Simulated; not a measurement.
# O6F2K6C2, a composed functional: a self-consistent calculation at fixed positions

Program: an electronic-structure code (development build), plane waves with its own PAW datasets. The cell is strained, with displaced atoms. It was generated, and needn't be a real material.

## Input

Lengths are in Å, energies in eV and positions fractional. Keys for the starting density, mixing and convergence are left out.

```yaml
crystal:
  lattice:
    - [3.684436, 2.127319, 5.424411]
    - [-3.683159, 2.127854, 5.423334]
    - [0.001103, -4.243479, 5.41929]
  atoms:
    - { symbol: O, position: [0.918637, 0.758707, 0.567007] }
    - { symbol: O, position: [0.577109, 0.91468, 0.770709] }
    - { symbol: O, position: [0.748329, 0.563458, 0.943965] }
    - { symbol: O, position: [0.059143, 0.258025, 0.416163] }
    - { symbol: O, position: [0.406719, 0.096297, 0.259845] }
    - { symbol: O, position: [0.245054, 0.408022, 0.078294] }
    - { symbol: F, position: [0.979048, 0.996744, 0.010428] }
    - { symbol: F, position: [0.49159, 0.505198, 0.517615] }
    - { symbol: K, position: [0.306461, 0.748498, 0.188521] }
    - { symbol: K, position: [0.172844, 0.318726, 0.756271] }
    - { symbol: K, position: [0.746104, 0.185451, 0.328886] }
    - { symbol: K, position: [0.666806, 0.239446, 0.826224] }
    - { symbol: K, position: [0.808683, 0.690008, 0.25578] }
    - { symbol: K, position: [0.251028, 0.810928, 0.69195] }
    - { symbol: C, position: [0.734187, 0.749339, 0.754767] }
    - { symbol: C, position: [0.23516, 0.251161, 0.254374] }
kpoints:
  mp_grid: { grid: [3, 3, 3], shift: [0.0, 0.0, 0.0] }
magnetization:
  spin_polarized: false
scf:
  occupations: { method: fermi_dirac }
  lower_state_search: "off"
hamiltonian:
  pseudopotentials: { kind: paw }
  xc: { exchange: b88, correlation: pbe }
basis:
  ecutwfc: 420
```

## Result

- Free energy: -14798.1916 eV per cell, -924.8870 eV per atom (its zero depends on the PAW datasets)
- Energy extrapolated to zero smearing: -14798.1916 eV per cell
- Valence electrons: 112
- k-points at the start of the run: 14
- Spin: not polarised

Electrons near each atom are the smooth valence density's integral over a sphere (radii in Å: O 0.95, F 0.96, K 1.40, C 1.06). The spheres may overlap, only waves up to 11 Å⁻¹ are summed, and the values aren't ionic charges.

| Atom | Electrons |
|---|---|
| O 1 | 5.84 |
| O 2 | 6.10 |
| O 3 | 5.82 |
| O 4 | 6.03 |
| O 5 | 6.10 |
| O 6 | 6.07 |
| F 7 | 6.72 |
| F 8 | 6.73 |
| K 9 | 7.87 |
| K 10 | 7.87 |
| K 11 | 7.89 |
| K 12 | 7.90 |
| K 13 | 7.90 |
| K 14 | 7.88 |
| C 15 | 5.77 |
| C 16 | 6.78 |

Long-wave Fourier components of the smooth valence density, as the integral over the cell of the density times exp(-iG·r), in electrons:

| h k l | d, Å | Re | Im |
|---|---|---|---|
| 1 0 0 | 5.940 | 0.25 | 0.63 |
| 0 1 0 | 5.939 | -0.25 | -0.68 |
| 0 0 1 | 5.929 | 0.74 | -0.94 |
| 1 1 1 | 5.422 | -1.69 | 1.20 |
| 1 1 0 | 5.019 | -2.64 | 1.09 |
| 1 0 1 | 5.018 | -2.64 | -2.17 |
| 0 1 1 | 5.016 | -2.94 | -0.79 |
| 1 -1 0 | 3.684 | 7.28 | 1.67 |
| 0 1 -1 | 3.680 | 7.43 | -0.34 |
| 1 0 -1 | 3.679 | 5.57 | 2.88 |
| 2 1 1 | 3.430 | 26.2 | 0.27 |
| 1 2 1 | 3.430 | 27.1 | 2.47 |
| 1 1 2 | 3.426 | 25.0 | -1.80 |
| 1 -1 1 | 3.129 | -1.34 | -1.32 |

This state isn't known to be the ground state.
